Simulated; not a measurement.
# F12Ta2Cu, a composed functional: a self-consistent calculation at fixed positions

Program: an electronic-structure code (development build), plane waves with its own PAW datasets. The cell is a known structure type with other elements put in, then strained and with its atoms displaced. It was generated, and needn't be a real material.

## Input

Lengths are in Å, energies in eV and positions fractional. Keys for the starting density, mixing and convergence are left out.

```yaml
crystal:
  lattice:
    - [9.010807, 0.006399, -0.004037]
    - [-1.337411, 2.860807, 4.488228]
    - [-0.142124, -2.584637, 4.490066]
  atoms:
    - { symbol: F, position: [0.128218, 0.722146, 0.248041] }
    - { symbol: F, position: [0.871376, 0.275642, 0.761431] }
    - { symbol: F, position: [0.222669, 0.285222, 0.621178] }
    - { symbol: F, position: [0.797544, 0.689791, 0.364768] }
    - { symbol: F, position: [0.434078, 0.729958, 0.29148] }
    - { symbol: F, position: [0.573071, 0.264979, 0.72115] }
    - { symbol: F, position: [0.369517, 0.268298, 0.195725] }
    - { symbol: F, position: [0.632724, 0.755858, 0.791803] }
    - { symbol: F, position: [0.081578, 0.258204, 0.18896] }
    - { symbol: F, position: [0.916278, 0.75233, 0.826339] }
    - { symbol: Ta, position: [0.267106, 0.506597, 0.214361] }
    - { symbol: Ta, position: [0.731466, 0.490944, 0.77352] }
    - { symbol: F, position: [0.274557, 0.730559, 0.827573] }
    - { symbol: F, position: [0.72963, 0.24658, 0.193465] }
    - { symbol: Cu, position: [0.999668, 0.010885, 0.011758] }
kpoints:
  mp_grid: { grid: [2, 4, 4], shift: [0.5, 0.5, 0.0] }
magnetization:
  spin_polarized: false
scf:
  occupations: { method: fermi_dirac, width: 0.0373 }
  lower_state_search: "off"
hamiltonian:
  pseudopotentials: { kind: paw }
  xc: { exchange: r2scan, correlation: pbe }
basis:
  ecutwfc: 500
```

## Result

- Free energy: -36243.2275 eV per cell, -2416.2152 eV per atom (its zero depends on the PAW datasets)
- Energy extrapolated to zero smearing: -36243.2010 eV per cell
- Valence electrons: 129
- k-points at the start of the run: 16
- Spin: not polarised

Electrons near each atom are the smooth valence density's integral over a sphere (radii in Å: F 0.96, Ta 1.40, Cu 1.40). The spheres may overlap, only waves up to 11 Å⁻¹ are summed, and the values aren't ionic charges.

| Atom | Electrons |
|---|---|
| F 1 | 6.78 |
| F 2 | 6.79 |
| F 3 | 6.80 |
| F 4 | 6.78 |
| F 5 | 6.79 |
| F 6 | 6.84 |
| F 7 | 6.82 |
| F 8 | 6.75 |
| F 9 | 6.82 |
| F 10 | 6.78 |
| Ta 11 | 12.58 |
| Ta 12 | 12.15 |
| F 13 | 6.83 |
| F 14 | 6.74 |
| Cu 15 | 18.15 |

Long-wave Fourier components of the smooth valence density, as its integral over the cell times exp(-iG·r), in electrons:

| h k l | d, Å | Re | Im |
|---|---|---|---|
| 1 0 0 | 8.699 | 16.4 | 0.29 |
| 0 1 0 | 4.719 | -10.3 | -1.54 |
| 1 -1 0 | 4.689 | 17.0 | 1.86 |
| 0 0 1 | 4.593 | 22.8 | -1.92 |
| 0 1 1 | 4.489 | 14.3 | -0.24 |
| 2 0 0 | 4.349 | -11.1 | 1.43 |
| 1 -1 -1 | 4.264 | -7.13 | 3.27 |
| 1 0 1 | 4.233 | -7.15 | -2.64 |
| 1 0 -1 | 3.910 | 41.3 | 1.86 |
| 1 1 1 | 3.761 | 36.8 | -0.07 |
| 1 1 0 | 3.759 | 16.7 | 0.43 |
| 2 -1 0 | 3.714 | 37.6 | -1.79 |
| 2 -1 -1 | 3.394 | 20.3 | 4.17 |
| 2 0 1 | 3.321 | 18.4 | -1.01 |

This state isn't known to be the ground state.
